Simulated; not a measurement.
# YP, a composed functional: a self-consistent calculation at fixed positions

Program: an electronic-structure code (development build), plane waves with its own PAW datasets. The cell is a known structure type with other elements put in, at an estimated volume. It was generated, and needn't be a real material.

## Input

Lengths are in Å, energies in eV and positions fractional. Keys for the starting density, mixing and convergence are left out.

```yaml
crystal:
  lattice:
    - [0.0, 2.871428, 2.871428]
    - [2.871428, 0.0, 2.871428]
    - [2.871428, 2.871428, 0.0]
  atoms:
    - { symbol: "Y", position: [0.0, 0.0, 0.0] }
    - { symbol: P, position: [0.5, 0.5, 0.5] }
kpoints:
  mp_grid: { grid: [5, 5, 5], shift: [0.0, 0.0, 0.0] }
magnetization:
  spin_polarized: false
scf:
  occupations: { method: fermi_dirac }
  lower_state_search: "off"
hamiltonian:
  pseudopotentials: { kind: paw }
  xc: { exchange: { pbe: 0.68, rpbe: 0.32 }, correlation: pbe }
basis:
  ecutwfc: 420
```

## Result

- Free energy: -4610.8622 eV per cell, -2305.4311 eV per atom (its zero depends on the PAW datasets)
- Energy extrapolated to zero smearing: -4610.8568 eV per cell
- Valence electrons: 16
- k-points at the start of the run: 10
- Spin: not polarised

Electrons near each atom are the smooth valence density's integral over a sphere (radii in Å: Y 1.40, P 1.39). The spheres may overlap, only waves up to 11 Å⁻¹ are summed, and the values aren't ionic charges.

| Atom | Electrons |
|---|---|
| Y 1 | 8.82 |
| P 2 | 4.59 |

Long-wave Fourier components of the smooth valence density, as the integral over the cell of the density times exp(-iG·r), in electrons:

| h k l | d, Å | Re | Im |
|---|---|---|---|
| 0 0 1 | 3.316 | 3.55 | 0.00 |
| 0 1 0 | 3.316 | 3.55 | 0.00 |
| 1 0 0 | 3.316 | 3.55 | 0.00 |
| 1 1 1 | 3.316 | 3.55 | 0.00 |
| 0 1 1 | 2.871 | 6.61 | 0.00 |
| 1 0 1 | 2.871 | 6.61 | 0.00 |
| 1 1 0 | 2.871 | 6.61 | 0.00 |
| 0 1 -1 | 2.030 | 3.25 | 0.00 |
| 1 0 -1 | 2.030 | 3.25 | 0.00 |
| 1 1 2 | 2.030 | 3.25 | 0.00 |
| 1 2 1 | 2.030 | 3.25 | 0.00 |
| 1 -1 0 | 2.030 | 3.25 | 0.00 |
| 2 1 1 | 2.030 | 3.25 | 0.00 |
| 0 1 2 | 1.732 | 2.12 | 0.00 |

This state isn't known to be the ground state.
